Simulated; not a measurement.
# Al2O4Cu2, PBE: a self-consistent calculation at fixed positions

Program: an electronic-structure code (development build), plane waves with its own PAW datasets. The cell is strained, with displaced atoms. It was generated, and needn't be a real material.

## Input

Lengths are in Å, energies in eV and positions fractional. Keys for the starting density, mixing and convergence are left out.

```yaml
crystal:
  lattice:
    - [0.717522, -2.800637, 0.031532]
    - [0.679983, 0.221718, -4.962341]
    - [5.229098, 1.249571, 2.486524]
  atoms:
    - { symbol: Al, position: [0.536205, 0.989909, 0.484512] }
    - { symbol: Al, position: [0.001225, 0.510335, 0.50162] }
    - { symbol: O, position: [0.015258, 0.121524, 0.36395] }
    - { symbol: O, position: [0.520767, 0.640481, 0.36014] }
    - { symbol: O, position: [0.522662, 0.373728, 0.63262] }
    - { symbol: O, position: [0.001797, 0.857247, 0.605606] }
    - { symbol: Cu, position: [0.99083, 0.990161, 0.987992] }
    - { symbol: Cu, position: [0.479551, 0.510273, 0.996195] }
kpoints:
  mp_grid: { grid: [6, 4, 3], shift: [0.5, 0.5, 0.5] }
magnetization:
  spin_polarized: false
scf:
  occupations: { method: fermi_dirac }
  lower_state_search: "off"
hamiltonian:
  pseudopotentials: { kind: paw }
  xc: pbe
basis:
  ecutwfc: 420
```

## Result

- Free energy: -16597.5941 eV per cell, -2074.6993 eV per atom (its zero depends on the PAW datasets)
- Energy extrapolated to zero smearing: -16597.5939 eV per cell
- Valence electrons: 68
- k-points at the start of the run: 36
- Spin: not polarised

Electrons near each atom are the smooth valence density's integral over a sphere (radii in Å: Al 1.40, O 0.95, Cu 1.40). The spheres may overlap, only waves up to 11 Å⁻¹ are summed, and the values aren't ionic charges.

| Atom | Electrons |
|---|---|
| Al 1 | 5.33 |
| Al 2 | 4.92 |
| O 3 | 5.89 |
| O 4 | 5.94 |
| O 5 | 5.87 |
| O 6 | 5.99 |
| Cu 7 | 18.22 |
| Cu 8 | 18.34 |

Long-wave Fourier components of the smooth valence density, as the integral over the cell of the density times exp(-iG·r), in electrons:

| h k l | d, Å | Re | Im |
|---|---|---|---|
| 0 0 1 | 5.675 | 15.7 | 0.62 |
| 0 1 0 | 4.803 | 0.07 | 3.16 |
| 0 1 -1 | 4.327 | -1.05 | 1.29 |
| 0 1 1 | 3.238 | 0.00 | 0.76 |
| 1 0 0 | 2.890 | 0.20 | -0.15 |
| 0 0 2 | 2.837 | 28.3 | 2.92 |
| 0 1 -2 | 2.822 | 1.17 | 0.43 |
| 1 0 1 | 2.591 | -0.84 | -1.14 |
| 1 0 -1 | 2.561 | -0.24 | -1.78 |
| 1 -1 0 | 2.493 | 36.6 | 1.36 |
| 0 2 -1 | 2.481 | 38.2 | -1.86 |
| 1 1 0 | 2.460 | 36.0 | 1.55 |
| 1 -1 1 | 2.431 | 26.8 | 3.64 |
| 0 2 0 | 2.401 | 24.3 | -0.08 |

This state isn't known to be the ground state.
